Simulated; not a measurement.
# Pr2Zn4, a composed functional: a self-consistent calculation at fixed positions

Program: an electronic-structure code (development build), plane waves with its own PAW datasets. The cell is a known structure type with other elements put in, at an estimated volume. It was generated, and needn't be a real material.

## Input

Lengths are in Å, energies in eV and positions fractional. Keys for the starting density, mixing and convergence are left out.

```yaml
crystal:
  lattice:
    - [-2.392928, 3.903091, 3.915609]
    - [4.785855, 0.0, 0.0]
    - [2.392928, 3.903091, -3.915609]
  atoms:
    - { symbol: Pr, position: [0.302, 0.052, 0.198] }
    - { symbol: Pr, position: [0.698, 0.948, 0.802] }
    - { symbol: Zn, position: [0.274, 0.335, 0.604] }
    - { symbol: Zn, position: [0.896, 0.335, 0.226] }
    - { symbol: Zn, position: [0.726, 0.665, 0.396] }
    - { symbol: Zn, position: [0.104, 0.665, 0.774] }
kpoints:
  mp_grid: { grid: [3, 5, 3], shift: [0.0, 0.5, 0.0] }
magnetization:
  spin_polarized: false
scf:
  occupations: { method: fermi_dirac }
  lower_state_search: standard
hamiltonian:
  pseudopotentials: { kind: paw }
  xc: { exchange: r2scan, correlation: pbe }
basis:
  ecutwfc: 500
```

## Result

- Free energy: -27194.0677 eV per cell, -4532.3446 eV per atom (its zero depends on the PAW datasets)
- Energy extrapolated to zero smearing: -27193.7042 eV per cell
- Valence electrons: 74
- k-points at the start of the run: 23 (the crystal's symmetry wasn't imposed)
- Spin: not polarised

Electrons near each atom are the smooth valence density's integral over a sphere (radii in Å: Pr 1.40, Zn 1.40). The spheres may overlap, only waves up to 11 Å⁻¹ are summed, and the values aren't ionic charges.

| Atom | Electrons |
|---|---|
| Pr 1 | 10.27 |
| Pr 2 | 10.27 |
| Zn 3 | 11.14 |
| Zn 4 | 11.15 |
| Zn 5 | 11.14 |
| Zn 6 | 11.15 |

Long-wave Fourier components of the smooth valence density, as its integral over the cell times exp(-iG·r), in electrons:

| h k l | d, Å | Re | Im |
|---|---|---|---|
| 0 0 1 | 5.529 | -7.54 | 0.00 |
| 1 0 0 | 5.529 | 7.54 | 0.00 |
| 1 -1 -1 | 4.084 | -5.08 | 0.00 |
| 0 1 0 | 4.084 | -5.07 | 0.00 |
| 1 0 -1 | 3.916 | -6.46 | 0.00 |
| 1 0 1 | 3.903 | 12.7 | 0.00 |
| 1 -1 -2 | 2.825 | 16.9 | 0.00 |
| 2 -1 -1 | 2.825 | -16.9 | 0.00 |
| 0 1 -1 | 2.825 | 16.8 | 0.00 |
| 1 1 0 | 2.825 | -16.9 | 0.00 |
| 0 1 2 | 2.822 | -21.5 | 0.00 |
| 2 -1 0 | 2.822 | -21.5 | 0.00 |
| 1 1 1 | 2.822 | -21.5 | 0.00 |
| 1 -1 1 | 2.822 | -21.5 | 0.00 |

This state isn't known to be the ground state.
